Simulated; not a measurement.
# Pb4Sc2, PBE: a self-consistent calculation at fixed positions

Program: an electronic-structure code (development build), plane waves with its own PAW datasets. The cell is a known structure type with other elements put in, then strained and with its atoms displaced. It was generated, and needn't be a real material.

## Input

Lengths are in Å, energies in eV and positions fractional. Keys for the starting density, mixing and convergence are left out.

```yaml
crystal:
  lattice:
    - [0.061686, 4.392863, 4.367987]
    - [4.36843, -0.106008, 4.535682]
    - [4.275638, 4.467766, -0.013216]
  atoms:
    - { symbol: Pb, position: [0.620089, 0.623591, 0.62973] }
    - { symbol: Pb, position: [0.123048, 0.623806, 0.627044] }
    - { symbol: Pb, position: [0.616377, 0.624679, 0.133428] }
    - { symbol: Pb, position: [0.631373, 0.123816, 0.614633] }
    - { symbol: Sc, position: [0.99495, 0.007031, 0.999118] }
    - { symbol: Sc, position: [0.241239, 0.252382, 0.260267] }
kpoints:
  mp_grid: { grid: [4, 4, 4], shift: [0.5, 0.5, 0.5] }
magnetization:
  spin_polarized: false
scf:
  occupations: { method: fermi_dirac, width: 0.024 }
  lower_state_search: "off"
hamiltonian:
  pseudopotentials: { kind: paw }
  xc: pbe
basis:
  ecutwfc: 420
```

## Result

- Free energy: -51896.0529 eV per cell, -8649.3422 eV per atom (its zero depends on the PAW datasets)
- Energy extrapolated to zero smearing: -51896.0442 eV per cell
- Valence electrons: 78
- k-points at the start of the run: 32
- Spin: not polarised

Electrons near each atom are the smooth valence density's integral over a sphere (radii in Å: Pb 1.40, Sc 1.40). The spheres may overlap, only waves up to 11 Å⁻¹ are summed, and the values aren't ionic charges.

| Atom | Electrons |
|---|---|
| Pb 1 | 12.12 |
| Pb 2 | 12.13 |
| Pb 3 | 12.12 |
| Pb 4 | 12.10 |
| Sc 5 | 9.24 |
| Sc 6 | 9.24 |

Long-wave Fourier components of the smooth valence density, as its integral over the cell times exp(-iG·r), in electrons:

| h k l | d, Å | Re | Im |
|---|---|---|---|
| 0 1 0 | 5.230 | -7.13 | 6.43 |
| 0 0 1 | 5.082 | -7.98 | 6.31 |
| 1 1 1 | 5.071 | -6.36 | -7.14 |
| 1 0 0 | 4.974 | -6.53 | 6.79 |
| 1 0 1 | 4.481 | 0.26 | 0.38 |
| 1 1 0 | 4.454 | 1.12 | -0.43 |
| 0 1 1 | 4.289 | -0.46 | 0.28 |
| 0 1 -1 | 3.224 | 13.2 | 0.50 |
| 1 2 1 | 3.145 | 12.9 | -0.91 |
| 1 -1 0 | 3.108 | 12.7 | 1.85 |
| 2 1 1 | 3.097 | 12.7 | 0.27 |
| 1 1 2 | 3.089 | 12.6 | 0.65 |
| 1 0 -1 | 3.037 | 12.4 | -0.41 |
| 1 2 0 | 2.736 | 14.9 | 15.3 |

This state isn't known to be the ground state.
